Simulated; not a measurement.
# Y6As6, PBE: a self-consistent calculation at fixed positions

Program: an electronic-structure code (development build), plane waves with its own PAW datasets. The cell is disordered. It was generated, and needn't be a real material.

## Input

Lengths are in Å, energies in eV and positions fractional. Keys for the starting density, mixing and convergence are left out.

```yaml
crystal:
  lattice:
    - [6.596201, 0.841923, -1.099018]
    - [-0.576989, 7.336376, -0.480853]
    - [-0.797099, -0.592395, 7.622741]
  atoms:
    - { symbol: "Y", position: [0.709139, 0.726555, 0.405063] }
    - { symbol: "Y", position: [0.325252, 0.580476, 0.590958] }
    - { symbol: "Y", position: [0.089072, 0.108801, 0.18614] }
    - { symbol: As, position: [0.66131, 0.312915, 0.414431] }
    - { symbol: As, position: [0.461598, 0.066789, 0.519535] }
    - { symbol: As, position: [0.593405, 0.032181, 0.153371] }
    - { symbol: As, position: [0.848586, 0.845237, 0.832217] }
    - { symbol: As, position: [0.283921, 0.842551, 0.928788] }
    - { symbol: As, position: [0.939392, 0.498965, 0.712268] }
    - { symbol: "Y", position: [0.05407, 0.089034, 0.635652] }
    - { symbol: "Y", position: [0.649929, 0.295955, 0.890299] }
    - { symbol: "Y", position: [0.053164, 0.59745, 0.130418] }
kpoints:
  mp_grid: { grid: [3, 3, 3], shift: [0.0, 0.0, 0.0] }
magnetization:
  spin_polarized: false
scf:
  occupations: { method: fermi_dirac }
  lower_state_search: "off"
hamiltonian:
  pseudopotentials: { kind: paw }
  xc: pbe
basis:
  ecutwfc: 420
```

## Result

- Free energy: -52232.5536 eV per cell, -4352.7128 eV per atom (its zero depends on the PAW datasets)
- Energy extrapolated to zero smearing: -52232.3392 eV per cell
- Valence electrons: 156
- k-points at the start of the run: 14
- Spin: not polarised

Electrons near each atom are the smooth valence density's integral over a sphere (radii in Å: Y 1.40, As 1.40). The spheres may overlap, only waves up to 11 Å⁻¹ are summed, and the values aren't ionic charges.

| Atom | Electrons |
|---|---|
| Y 1 | 8.80 |
| Y 2 | 8.74 |
| Y 3 | 8.74 |
| As 4 | 13.89 |
| As 5 | 13.95 |
| As 6 | 13.94 |
| As 7 | 13.89 |
| As 8 | 13.93 |
| As 9 | 14.00 |
| Y 10 | 8.76 |
| Y 11 | 8.75 |
| Y 12 | 8.76 |

Long-wave Fourier components of the smooth valence density, as its integral over the cell times exp(-iG·r), in electrons:

| h k l | d, Å | Re | Im |
|---|---|---|---|
| 0 0 1 | 7.340 | -6.19 | 12.1 |
| 0 1 0 | 7.307 | 17.9 | 1.12 |
| 1 0 0 | 6.483 | -1.01 | 15.9 |
| 1 0 -1 | 5.671 | 11.2 | -24.6 |
| 0 1 -1 | 5.527 | 23.8 | 27.2 |
| 1 1 0 | 4.906 | -6.72 | 8.03 |
| 0 1 1 | 4.889 | -0.85 | 7.12 |
| 1 -1 0 | 4.795 | -29.4 | -19.7 |
| 1 1 -1 | 4.751 | 2.96 | 1.40 |
| 1 0 1 | 4.319 | 17.2 | 10.9 |
| 1 -1 -1 | 4.250 | -12.4 | -0.67 |
| 1 -1 1 | 3.813 | -3.03 | 5.99 |
| 0 0 2 | 3.670 | 4.15 | -0.76 |
| 0 2 0 | 3.654 | 10.9 | -5.27 |

This state isn't known to be the ground state.
